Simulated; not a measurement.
# Pb2Au3, HSE06: a self-consistent calculation at fixed positions

Program: an electronic-structure code (development build), plane waves with its own PAW datasets. The cell is a crystal's, with a point defect. It was generated, and needn't be a real material.

## Input

Lengths are in Å, energies in eV and positions fractional. Keys for the starting density, mixing and convergence are left out.

```yaml
crystal:
  lattice:
    - [0.000644, 3.930665, 3.943375]
    - [3.921074, 0.007513, 3.936507]
    - [3.913842, 3.916564, 0.014745]
  atoms:
    - { symbol: Pb, position: [0.97588, 0.004964, 0.010111] }
    - { symbol: Pb, position: [0.257314, 0.237239, 0.225286] }
    - { symbol: Au, position: [0.06673, 0.668343, 0.61613] }
    - { symbol: Au, position: [0.634042, 0.569514, 0.138768] }
    - { symbol: Au, position: [0.682652, 0.087048, 0.633871] }
kpoints:
  mp_grid: { grid: [2, 2, 2], shift: [0, 0, 0] }
magnetization:
  spin_polarized: false
scf:
  occupations: { method: fermi_dirac }
hamiltonian:
  pseudopotentials: { kind: paw }
  xc: hse06
basis:
  ecutwfc: 420
```

## Result

The hybrid ran on the mesh above. Its free energy and density were then corrected to a 4×4×4 mesh, by adding the change that a PBE run showed between the two meshes.

- Free energy: -63274.9542 eV per cell, -12654.9908 eV per atom (its zero depends on the PAW datasets)
- Valence electrons: 85
- k-points at the start of the run: 8
- Spin: not polarised

Electrons near each atom are the smooth valence density's integral over a sphere (radii in Å: Pb 1.40, Au 1.40). The spheres may overlap, only waves up to 11 Å⁻¹ are summed, and the values aren't ionic charges.

| Atom | Electrons |
|---|---|
| Pb 1 | 11.95 |
| Pb 2 | 11.93 |
| Au 3 | 18.14 |
| Au 4 | 17.87 |
| Au 5 | 18.17 |

Long-wave Fourier components of the smooth valence density, as its integral over the cell times exp(-iG·r), in electrons:

| h k l | d, Å | Re | Im |
|---|---|---|---|
| 1 1 1 | 4.539 | -21.6 | -23.0 |
| 1 0 0 | 4.538 | 7.18 | 10.4 |
| 0 1 0 | 4.527 | 2.78 | 1.25 |
| 0 0 1 | 4.516 | 0.08 | -0.90 |
| 1 1 0 | 3.933 | 4.47 | 15.4 |
| 1 0 1 | 3.920 | -9.51 | 13.8 |
| 0 1 1 | 3.917 | -9.09 | 10.7 |
| 2 1 1 | 2.784 | 24.2 | -7.06 |
| 1 2 1 | 2.778 | 22.6 | 5.75 |
| 1 -1 0 | 2.773 | 5.85 | -4.28 |
| 1 0 -1 | 2.772 | 2.51 | -6.85 |
| 0 1 -1 | 2.769 | 3.70 | -11.6 |
| 1 1 2 | 2.768 | 23.6 | 0.64 |
| 2 2 1 | 2.374 | 10.1 | -14.7 |

This state isn't known to be the ground state.
